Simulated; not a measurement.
# Co3S2Sn2, a composed functional: a self-consistent calculation at fixed positions

Program: an electronic-structure code (development build), plane waves with its own PAW datasets. The cell is strained, with displaced atoms. It was generated, and needn't be a real material.

## Input

Lengths are in Å, energies in eV and positions fractional. Keys for the starting density, mixing and convergence are left out.

```yaml
crystal:
  lattice:
    - [2.780295, 4.79416, 0.06538]
    - [-2.569907, 4.672692, 0.230205]
    - [-0.204754, -3.016226, 4.353176]
  atoms:
    - { symbol: Co, position: [0.982661, 0.000945, 0.495935] }
    - { symbol: Co, position: [0.491968, 0.002089, 0.531058] }
    - { symbol: Co, position: [0.973756, 0.466164, 0.478015] }
    - { symbol: S, position: [0.24178, 0.308199, 0.846345] }
    - { symbol: S, position: [0.713455, 0.735646, 0.148342] }
    - { symbol: Sn, position: [0.54349, 0.47453, 0.526703] }
    - { symbol: Sn, position: [0.941729, 0.084755, 0.010601] }
kpoints:
  mp_grid: { grid: [4, 4, 4], shift: [0.5, 0.0, 0.5] }
magnetization:
  spin_polarized: false
scf:
  occupations: { method: gaussian, width: 0.0588 }
  lower_state_search: "off"
hamiltonian:
  pseudopotentials: { kind: paw }
  xc: { exchange: { rpbe: 0.51, pbe: 0.49 }, correlation: lyp }
basis:
  ecutwfc: 420
```

## Result

- Free energy: -29246.7792 eV per cell, -4178.1113 eV per atom (its zero depends on the PAW datasets)
- Energy extrapolated to zero smearing: -29246.7699 eV per cell
- Valence electrons: 91
- k-points at the start of the run: 32
- Spin: not polarised

Electrons near each atom are the smooth valence density's integral over a sphere (radii in Å: Co 1.39, S 1.32, Sn 1.40). The spheres may overlap, only waves up to 11 Å⁻¹ are summed, and the values aren't ionic charges.

| Atom | Electrons |
|---|---|
| Co 1 | 17.10 |
| Co 2 | 16.88 |
| Co 3 | 17.49 |
| S 4 | 5.71 |
| S 5 | 5.56 |
| Sn 6 | 12.37 |
| Sn 7 | 12.36 |

Long-wave Fourier components of the smooth valence density, as its integral over the cell times exp(-iG·r), in electrons:

| h k l | d, Å | Re | Im |
|---|---|---|---|
| 0 0 1 | 4.439 | -38.8 | 1.58 |
| 1 0 0 | 4.437 | 13.4 | 9.80 |
| 0 1 0 | 4.427 | 11.9 | -10.2 |
| 1 1 -1 | 4.363 | 11.4 | 4.15 |
| 1 1 0 | 3.975 | -0.69 | -7.12 |
| 1 0 -1 | 3.908 | -2.07 | 4.20 |
| 0 1 -1 | 3.619 | -2.41 | -1.24 |
| 0 1 1 | 2.804 | 4.33 | 1.89 |
| 2 1 -1 | 2.770 | 6.61 | 0.08 |
| 1 0 1 | 2.695 | 5.49 | -7.46 |
| 1 -1 0 | 2.669 | 3.18 | 5.10 |
| 1 2 -1 | 2.657 | 6.10 | -6.92 |
| 1 1 -2 | 2.642 | 6.05 | -4.25 |
| 1 1 1 | 2.387 | 6.77 | 2.53 |

This state isn't known to be the ground state.
